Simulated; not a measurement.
# As2Cs2H4O8, revPBE: a self-consistent calculation at fixed positions

Program: an electronic-structure code (development build), plane waves with its own PAW datasets. The cell is strained, with displaced atoms. It was generated, and needn't be a real material.

## Input

Lengths are in Å, energies in eV and positions fractional. Keys for the starting density, mixing and convergence are left out.

```yaml
crystal:
  lattice:
    - [4.4e-05, 5.635043, 3.994749]
    - [-6.6e-05, -5.635255, 3.995048]
    - [5.845085, 0.000163, -3.994915]
  atoms:
    - { symbol: As, position: [0.975668, 0.983578, 0.988195] }
    - { symbol: As, position: [0.747228, 0.244739, 0.49268] }
    - { symbol: Cs, position: [0.48088, 0.484646, 0.004616] }
    - { symbol: Cs, position: [0.254593, 0.767182, 0.497866] }
    - { symbol: H, position: [0.993997, 0.629797, 0.897876] }
    - { symbol: H, position: [0.732541, 0.089454, 0.06967] }
    - { symbol: H, position: [0.85206, 0.991768, 0.613745] }
    - { symbol: H, position: [0.405008, 0.261741, 0.409566] }
    - { symbol: O, position: [0.205449, 0.273223, 0.239815] }
    - { symbol: O, position: [0.034232, 0.97321, 0.76474] }
    - { symbol: O, position: [0.742616, 0.292906, 0.272036] }
    - { symbol: O, position: [0.038483, 0.473532, 0.759687] }
    - { symbol: O, position: [0.991082, 0.770524, 0.038766] }
    - { symbol: O, position: [0.744696, 0.961972, 0.92708] }
    - { symbol: O, position: [0.719297, 0.965655, 0.436725] }
    - { symbol: O, position: [0.529206, 0.277049, 0.54662] }
kpoints:
  mp_grid: { grid: [3, 3, 3], shift: [0.0, 0.0, 0.0] }
magnetization:
  spin_polarized: false
scf:
  occupations: { method: fermi_dirac }
  lower_state_search: "off"
hamiltonian:
  pseudopotentials: { kind: paw }
  xc: revpbe
basis:
  ecutwfc: 420
```

## Result

- Free energy: -25688.0547 eV per cell, -1605.5034 eV per atom (its zero depends on the PAW datasets)
- Energy extrapolated to zero smearing: -25688.0547 eV per cell
- Valence electrons: 100
- k-points at the start of the run: 14
- Spin: not polarised

Electrons near each atom are the smooth valence density's integral over a sphere (radii in Å: As 1.40, Cs 1.40, H 0.66, O 0.95). The spheres may overlap, only waves up to 11 Å⁻¹ are summed, and the values aren't ionic charges.

| Atom | Electrons |
|---|---|
| As 1 | 17.54 |
| As 2 | 15.88 |
| Cs 3 | 6.71 |
| Cs 4 | 6.71 |
| H 5 | 0.76 |
| H 6 | 0.69 |
| H 7 | 0.69 |
| H 8 | 0.97 |
| O 9 | 5.63 |
| O 10 | 5.73 |
| O 11 | 5.73 |
| O 12 | 5.61 |
| O 13 | 5.91 |
| O 14 | 6.24 |
| O 15 | 5.75 |
| O 16 | 5.90 |

Long-wave Fourier components of the smooth valence density, as its integral over the cell times exp(-iG·r), in electrons:

| h k l | d, Å | Re | Im |
|---|---|---|---|
| 0 0 1 | 5.845 | 0.42 | 0.88 |
| 0 1 -1 | 5.693 | 16.5 | 15.9 |
| 0 1 0 | 5.693 | 16.7 | -14.9 |
| 1 0 0 | 5.693 | 17.8 | 18.6 |
| 1 0 -1 | 5.693 | 17.9 | -16.1 |
| 1 -1 0 | 5.635 | 2.18 | 1.15 |
| 1 -1 1 | 4.057 | 34.5 | 2.63 |
| 1 -1 -1 | 4.057 | 33.7 | -0.57 |
| 1 1 -1 | 3.995 | 0.64 | 3.60 |
| 0 1 -2 | 3.345 | 16.3 | -3.11 |
| 0 1 1 | 3.345 | -1.11 | 20.2 |
| 1 0 1 | 3.345 | 20.0 | 0.85 |
| 1 0 -2 | 3.345 | 3.53 | 15.1 |
| 1 1 -2 | 3.298 | 29.0 | 19.3 |

This state isn't known to be the ground state.
